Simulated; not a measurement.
# Cu3Ni2Ge2, a composed functional: a self-consistent calculation at fixed positions

Program: an electronic-structure code (development build), plane waves with its own PAW datasets. The cell is a crystal's, with a point defect. It was generated, and needn't be a real material.

## Input

Lengths are in Å, energies in eV and positions fractional. Keys for the starting density, mixing and convergence are left out.

```yaml
crystal:
  lattice:
    - [-2.922533, -0.037027, 2.930425]
    - [2.924206, -0.018862, 2.932097]
    - [0.018166, 5.708224, -0.055889]
  atoms:
    - { symbol: Cu, position: [0.069436, 0.957161, 0.96693] }
    - { symbol: Cu, position: [0.476349, 0.564553, 0.501075] }
    - { symbol: Ni, position: [0.003036, 0.425873, 0.27396] }
    - { symbol: Ni, position: [0.466938, 0.001601, 0.729795] }
    - { symbol: Cu, position: [0.056088, 0.991993, 0.464633] }
    - { symbol: Ge, position: [0.989095, 0.482567, 0.752672] }
    - { symbol: Ge, position: [0.489725, 0.019989, 0.252266] }
kpoints:
  mp_grid: { grid: [4, 4, 3], shift: [0.0, 0.5, 0.5] }
magnetization:
  spin_polarized: false
scf:
  occupations: { method: fermi_dirac, width: 0.0276 }
  lower_state_search: "off"
hamiltonian:
  pseudopotentials: { kind: paw }
  xc: { exchange: { pbe: 0.74, rpbe: 0.26 }, correlation: pbe }
basis:
  ecutwfc: 420
```

## Result

- Free energy: -40152.1828 eV per cell, -5736.0261 eV per atom (its zero depends on the PAW datasets)
- Energy extrapolated to zero smearing: -40152.1787 eV per cell
- Valence electrons: 121
- k-points at the start of the run: 24
- Spin: not polarised

Electrons near each atom are the smooth valence density's integral over a sphere (radii in Å: Cu 1.40, Ni 1.38, Ge 1.40). The spheres may overlap, only waves up to 11 Å⁻¹ are summed, and the values aren't ionic charges.

| Atom | Electrons |
|---|---|
| Cu 1 | 18.87 |
| Cu 2 | 18.98 |
| Ni 3 | 17.76 |
| Ni 4 | 17.80 |
| Cu 5 | 19.19 |
| Ge 6 | 12.98 |
| Ge 7 | 13.18 |

Long-wave Fourier components of the smooth valence density, as its integral over the cell times exp(-iG·r), in electrons:

| h k l | d, Å | Re | Im |
|---|---|---|---|
| 0 0 1 | 5.707 | -21.9 | -0.08 |
| 0 1 0 | 4.141 | 18.6 | 1.91 |
| 1 0 0 | 4.138 | 14.3 | -18.4 |
| 1 0 -1 | 3.379 | 13.1 | 9.60 |
| 0 1 -1 | 3.366 | 20.5 | -7.90 |
| 0 1 1 | 3.337 | 6.15 | 4.30 |
| 1 0 1 | 3.322 | 16.0 | -6.50 |
| 1 1 0 | 2.931 | -2.33 | -20.1 |
| 1 -1 0 | 2.923 | -7.45 | -5.44 |
| 0 0 2 | 2.854 | -4.16 | 12.9 |
| 1 1 -1 | 2.628 | -8.15 | 7.26 |
| 1 -1 -1 | 2.609 | -17.5 | -9.19 |
| 1 -1 1 | 2.595 | -3.14 | -12.9 |
| 1 1 1 | 2.587 | -10.5 | 5.40 |

This state isn't known to be the ground state.
